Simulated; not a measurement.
# Rb2Pa2F12, r2SCAN: a self-consistent calculation at fixed positions

Program: an electronic-structure code (development build), plane waves with its own PAW datasets. The cell matches entry 1008938 of the Crystallography Open Database, at 1.025 times its volume per atom.

## Input

Lengths are in Å, energies in eV and positions fractional. Keys for the starting density, mixing and convergence are left out.

```yaml
crystal:
  lattice:
    - [4.057927, 6.062966, 0.0]
    - [4.057927, -6.062966, 0.0]
    - [0.0, 0.0, -5.909993]
  atoms:
    - { symbol: Rb, position: [0.25, 0.75, 0.5468] }
    - { symbol: Rb, position: [0.75, 0.25, 0.4532] }
    - { symbol: Pa, position: [0.5, 0.0, 0.0] }
    - { symbol: Pa, position: [0.0, 0.5, 0.0] }
    - { symbol: F, position: [0.4294, 0.5706, 0.8541] }
    - { symbol: F, position: [0.0706, 0.9294, 0.8541] }
    - { symbol: F, position: [0.5706, 0.4294, 0.1459] }
    - { symbol: F, position: [0.9294, 0.0706, 0.1459] }
    - { symbol: F, position: [0.6855, 0.9263, 0.7524] }
    - { symbol: F, position: [0.8145, 0.5737, 0.7524] }
    - { symbol: F, position: [0.9263, 0.6855, 0.2476] }
    - { symbol: F, position: [0.5737, 0.8145, 0.2476] }
    - { symbol: F, position: [0.3145, 0.0737, 0.2476] }
    - { symbol: F, position: [0.1855, 0.4263, 0.2476] }
    - { symbol: F, position: [0.0737, 0.3145, 0.7524] }
    - { symbol: F, position: [0.4263, 0.1855, 0.7524] }
kpoints:
  mp_grid: { grid: [3, 3, 3], shift: [0.0, 0.0, 0.5] }
magnetization:
  spin_polarized: false
scf:
  occupations: { method: fermi_dirac }
  lower_state_search: "off"
hamiltonian:
  pseudopotentials: { kind: paw }
  xc: r2scan
basis:
  ecutwfc: 500
```

## Result

- Free energy: -43597.2824 eV per cell, -2724.8301 eV per atom (its zero depends on the PAW datasets)
- Energy extrapolated to zero smearing: -43597.2376 eV per cell
- Valence electrons: 128
- k-points at the start of the run: 8
- Spin: not polarised

Electrons near each atom are the smooth valence density's integral over a sphere (radii in Å: Rb 1.40, Pa 1.40, F 0.96). The spheres may overlap, only waves up to 11 Å⁻¹ are summed, and the values aren't ionic charges.

| Atom | Electrons |
|---|---|
| Rb 1 | 7.49 |
| Rb 2 | 7.49 |
| Pa 3 | 9.53 |
| Pa 4 | 9.53 |
| F 5 | 6.56 |
| F 6 | 6.56 |
| F 7 | 6.56 |
| F 8 | 6.56 |
| F 9 | 6.65 |
| F 10 | 6.65 |
| F 11 | 6.65 |
| F 12 | 6.65 |
| F 13 | 6.65 |
| F 14 | 6.65 |
| F 15 | 6.65 |
| F 16 | 6.65 |

Long-wave Fourier components of the smooth valence density, as the integral over the cell of the density times exp(-iG·r), in electrons:

| h k l | d, Å | Re | Im |
|---|---|---|---|
| 1 -1 0 | 6.063 | -12.2 | 0.00 |
| 0 0 1 | 5.910 | 22.2 | 0.00 |
| 0 1 1 | 4.445 | -0.32 | 0.00 |
| 0 1 -1 | 4.445 | 0.32 | 0.00 |
| 1 0 1 | 4.445 | 0.32 | 0.00 |
| 1 0 -1 | 4.445 | -0.32 | 0.00 |
| 1 -1 1 | 4.232 | 6.63 | 0.00 |
| 1 -1 -1 | 4.232 | 6.63 | 0.00 |
| 1 1 0 | 4.058 | -15.3 | 0.00 |
| 0 2 0 | 3.372 | 14.4 | 0.00 |
| 2 0 0 | 3.372 | 14.4 | 0.00 |
| 1 1 1 | 3.345 | -6.51 | 0.00 |
| 1 1 -1 | 3.345 | -6.51 | 0.00 |
| 1 -2 1 | 3.086 | 3.16 | 0.00 |

This state isn't known to be the ground state.
